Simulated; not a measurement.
# O7Ge2Hg4, PBE: a self-consistent calculation at fixed positions

Program: an electronic-structure code (development build), plane waves with its own PAW datasets. The cell is a crystal's, with a point defect. It was generated, and needn't be a real material.

## Input

Lengths are in Å, energies in eV and positions fractional. Keys for the starting density, mixing and convergence are left out.

```yaml
crystal:
  lattice:
    - [-3.239306, 5.216449, -0.015708]
    - [3.270108, 0.002169, 5.721223]
    - [3.216527, 5.202255, 0.032806]
  atoms:
    - { symbol: O, position: [0.285647, 0.089204, 0.207446] }
    - { symbol: O, position: [0.794358, 0.07493, 0.226352] }
    - { symbol: O, position: [0.249465, 0.425241, 0.784168] }
    - { symbol: O, position: [0.717466, 0.887301, 0.799377] }
    - { symbol: O, position: [0.257674, 0.933228, 0.73139] }
    - { symbol: O, position: [0.750437, 0.571671, 0.193045] }
    - { symbol: O, position: [0.828397, 0.593269, 0.721796] }
    - { symbol: Ge, position: [0.148366, 0.237331, 0.129432] }
    - { symbol: Ge, position: [0.89072, 0.745655, 0.899558] }
    - { symbol: Hg, position: [0.459409, 0.301455, 0.44914] }
    - { symbol: Hg, position: [0.798899, 0.283384, 0.826757] }
    - { symbol: Hg, position: [0.559963, 0.76842, 0.584699] }
    - { symbol: Hg, position: [0.20339, 0.694186, 0.198541] }
kpoints:
  mp_grid: { grid: [4, 3, 4], shift: [0.5, 0.0, 0.0] }
magnetization:
  spin_polarized: false
scf:
  occupations: { method: fermi_dirac }
  lower_state_search: "off"
hamiltonian:
  pseudopotentials: { kind: paw }
  xc: pbe
basis:
  ecutwfc: 420
```

## Result

- Free energy: -67802.8315 eV per cell, -5215.6024 eV per atom (its zero depends on the PAW datasets)
- Energy extrapolated to zero smearing: -67802.8306 eV per cell
- Valence electrons: 150
- k-points at the start of the run: 24
- Spin: not polarised

Electrons near each atom are the smooth valence density's integral over a sphere (radii in Å: O 0.95, Ge 1.40, Hg 1.40). The spheres may overlap, only waves up to 11 Å⁻¹ are summed, and the values aren't ionic charges.

| Atom | Electrons |
|---|---|
| O 1 | 5.82 |
| O 2 | 5.64 |
| O 3 | 5.66 |
| O 4 | 5.67 |
| O 5 | 5.63 |
| O 6 | 6.17 |
| O 7 | 5.80 |
| Ge 8 | 14.62 |
| Ge 9 | 15.74 |
| Hg 10 | 19.02 |
| Hg 11 | 18.68 |
| Hg 12 | 18.76 |
| Hg 13 | 18.43 |

Long-wave Fourier components of the smooth valence density, as its integral over the cell times exp(-iG·r), in electrons:

| h k l | d, Å | Re | Im |
|---|---|---|---|
| 0 1 0 | 5.697 | -7.96 | 3.61 |
| 1 0 1 | 5.209 | 4.94 | 0.30 |
| 1 -1 0 | 4.973 | 3.64 | -3.58 |
| 0 1 1 | 4.964 | -7.81 | -1.86 |
| 1 0 0 | 4.931 | -3.91 | 4.37 |
| 0 0 1 | 4.908 | 5.88 | 5.99 |
| 1 1 1 | 3.851 | 13.1 | -9.15 |
| 1 -1 1 | 3.838 | -14.0 | -3.14 |
| 1 -1 -1 | 3.228 | -2.31 | 1.23 |
| 0 2 1 | 3.142 | -31.2 | -14.2 |
| 1 -2 0 | 3.141 | 6.42 | 13.2 |
| 1 1 0 | 3.109 | -7.72 | 0.25 |
| 0 1 -1 | 3.100 | 8.99 | 0.23 |
| 2 -1 1 | 2.962 | 53.9 | -2.72 |

This state isn't known to be the ground state.
